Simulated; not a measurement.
# O2Ge2Fe2, PBE with spin-orbit coupling: a self-consistent calculation at fixed positions

Program: an electronic-structure code (development build), plane waves with its own PAW datasets. The cell is a known structure type with other elements put in, then strained and with its atoms displaced. It was generated, and needn't be a real material.

## Input

Lengths are in Å, energies in eV and positions fractional. Keys for the starting density, mixing and convergence are left out.

```yaml
crystal:
  lattice:
    - [3.168535, -0.025842, 0.014121]
    - [-0.025842, 3.121934, 0.017639]
    - [0.023845, 0.029787, 5.373521]
  atoms:
    - { symbol: O, position: [0.001707, 0.000729, 0.002912] }
    - { symbol: O, position: [0.491189, 0.498874, 0.996348] }
    - { symbol: Ge, position: [0.008275, 0.492283, 0.169591] }
    - { symbol: Ge, position: [0.504467, 0.001998, 0.833631] }
    - { symbol: Fe, position: [0.99131, 0.492852, 0.627808], spin: 4, spin_axis: [0.99996, -0.00816, 0.00446] }
    - { symbol: Fe, position: [0.497511, 0.982897, 0.363283], spin: 4, spin_axis: [0.99996, -0.00816, 0.00446] }
kpoints:
  mp_grid: { grid: [6, 6, 4], shift: [0.0, 0.0, 0.5] }
magnetization:
  noncollinear: true
  spin_orbit: true
scf:
  occupations: { method: methfessel_paxton, width: 0.0118 }
hamiltonian:
  pseudopotentials: { kind: paw_fr }
  xc: pbe
basis:
  ecutwfc: 420
```

## Result

- Free energy: -18675.5393 eV per cell, -3112.5899 eV per atom (its zero depends on the PAW datasets)
- Energy extrapolated to zero smearing: -18675.5393 eV per cell
- Valence electrons: 72
- k-points at the start of the run: 144
- Spin: spinor wavefunctions
- Total spin moment of the cell: about (2.2, -3.1, 0.1) μB

Electrons near each atom are the smooth valence density's integral over a sphere (radii in Å: O 0.95, Ge 1.40, Fe 1.40). The spheres may overlap, only waves up to 11 Å⁻¹ are summed, and the values aren't ionic charges. The spin moments are the program's own, under a smooth weight round each atom that overlaps its neighbours', so an atom can show some of a neighbour's spin and they needn't add up to the total.

| Atom | Electrons | Spin moment (x, y, z), μB |
|---|---|---|
| O 1 | 6.14 | 0.02, -0.03, 0.00 |
| O 2 | 6.15 | 0.02, -0.03, 0.00 |
| Ge 3 | 15.26 | 0.00, 0.00, 0.00 |
| Ge 4 | 15.28 | 0.00, 0.00, 0.00 |
| Fe 5 | 16.03 | 1.08, -1.51, 0.03 |
| Fe 6 | 16.06 | 1.07, -1.49, 0.03 |

Long-wave Fourier components of the smooth valence density, as its integral over the cell times exp(-iG·r), in electrons:

| h k l | d, Å | Re | Im |
|---|---|---|---|
| 0 0 1 | 5.373 | 3.33 | -0.64 |
| 1 0 0 | 3.168 | -0.03 | -0.07 |
| 0 1 0 | 3.122 | -0.04 | 0.08 |
| 1 0 1 | 2.740 | -1.81 | -0.78 |
| 1 0 -1 | 2.718 | 0.60 | -0.57 |
| 0 1 1 | 2.712 | 1.59 | -0.91 |
| 0 0 2 | 2.687 | -3.15 | 0.12 |
| 0 1 -1 | 2.686 | -0.30 | -0.57 |
| 1 -1 0 | 2.242 | -27.5 | 1.84 |
| 1 1 0 | 2.205 | -27.1 | -1.53 |
| 1 -1 -1 | 2.070 | 9.62 | -0.27 |
| 1 -1 1 | 2.068 | 12.0 | 0.46 |
| 1 0 2 | 2.058 | 0.82 | -30.4 |
| 1 1 1 | 2.050 | 10.2 | 2.02 |

This state isn't known to be the ground state.
